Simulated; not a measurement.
# Gd2, PBE: a self-consistent calculation at fixed positions

Program: an electronic-structure code (development build), plane waves with its own PAW datasets. The cell matches entry 9008499 of the Crystallography Open Database, at 1.016 times its volume per atom.

## Input

Lengths are in Å, energies in eV and positions fractional. Keys for the starting density, mixing and convergence are left out.

```yaml
crystal:
  lattice:
    - [3.65556147, 0.0, 0.0]
    - [-1.82778073, 3.16581074, 0.0]
    - [0.0, 0.0, 5.81371005]
  atoms:
    - { symbol: Gd, position: [0.33333, 0.66667, 0.25], spin: 7.0 }
    - { symbol: Gd, position: [0.66666, 0.33333, 0.75], spin: -7.0 }
kpoints:
  mp_grid: { grid: [6, 6, 3], shift: [0.0, 0.0, 0.0] }
magnetization:
  spin_polarized: true
scf:
  occupations: { method: fermi_dirac, width: 0.0302 }
hamiltonian:
  pseudopotentials: { kind: paw }
  xc: pbe
basis:
  ecutwfc: 420
```

## Result

- Free energy: -18664.4730 eV per cell, -9332.2365 eV per atom (its zero depends on the PAW datasets)
- Energy extrapolated to zero smearing: -18664.4679 eV per cell
- Valence electrons: 36
- k-points at the start of the run: 14
- Spin: collinear
- Total spin moment of the cell: about 0.0 μB

Electrons near each atom are the smooth valence density's integral over a sphere (radii in Å: Gd 1.40). The spheres may overlap, only waves up to 11 Å⁻¹ are summed, and the values aren't ionic charges. The spin moments are the program's own, from other spheres that don't overlap.

| Atom | Electrons | Spin moment, μB |
|---|---|---|
| Gd 1 | 15.72 | 7.26 |
| Gd 2 | 15.72 | -7.26 |

Long-wave Fourier components of the smooth valence density, as its integral over the cell times exp(-iG·r), in electrons:

| h k l | d, Å | Re | Im |
|---|---|---|---|
| 1 -1 0 | 3.166 | -10.8 | 0.00 |
| 0 1 0 | 3.166 | -10.8 | 0.00 |
| 1 0 0 | 3.166 | -10.8 | 0.00 |
| 0 0 2 | 2.907 | -20.1 | 0.00 |
| 1 0 1 | 2.780 | -16.8 | 0.00 |
| 1 0 -1 | 2.780 | 16.8 | 0.00 |
| 1 -1 1 | 2.780 | 16.8 | 0.00 |
| 1 -1 -1 | 2.780 | -16.8 | 0.00 |
| 0 1 1 | 2.780 | 16.8 | 0.00 |
| 0 1 -1 | 2.780 | -16.8 | 0.00 |
| 1 0 2 | 2.141 | 7.30 | 0.00 |
| 1 0 -2 | 2.141 | 7.30 | 0.00 |
| 1 -1 2 | 2.141 | 7.30 | 0.00 |
| 1 -1 -2 | 2.141 | 7.30 | 0.00 |

This state isn't known to be the ground state.
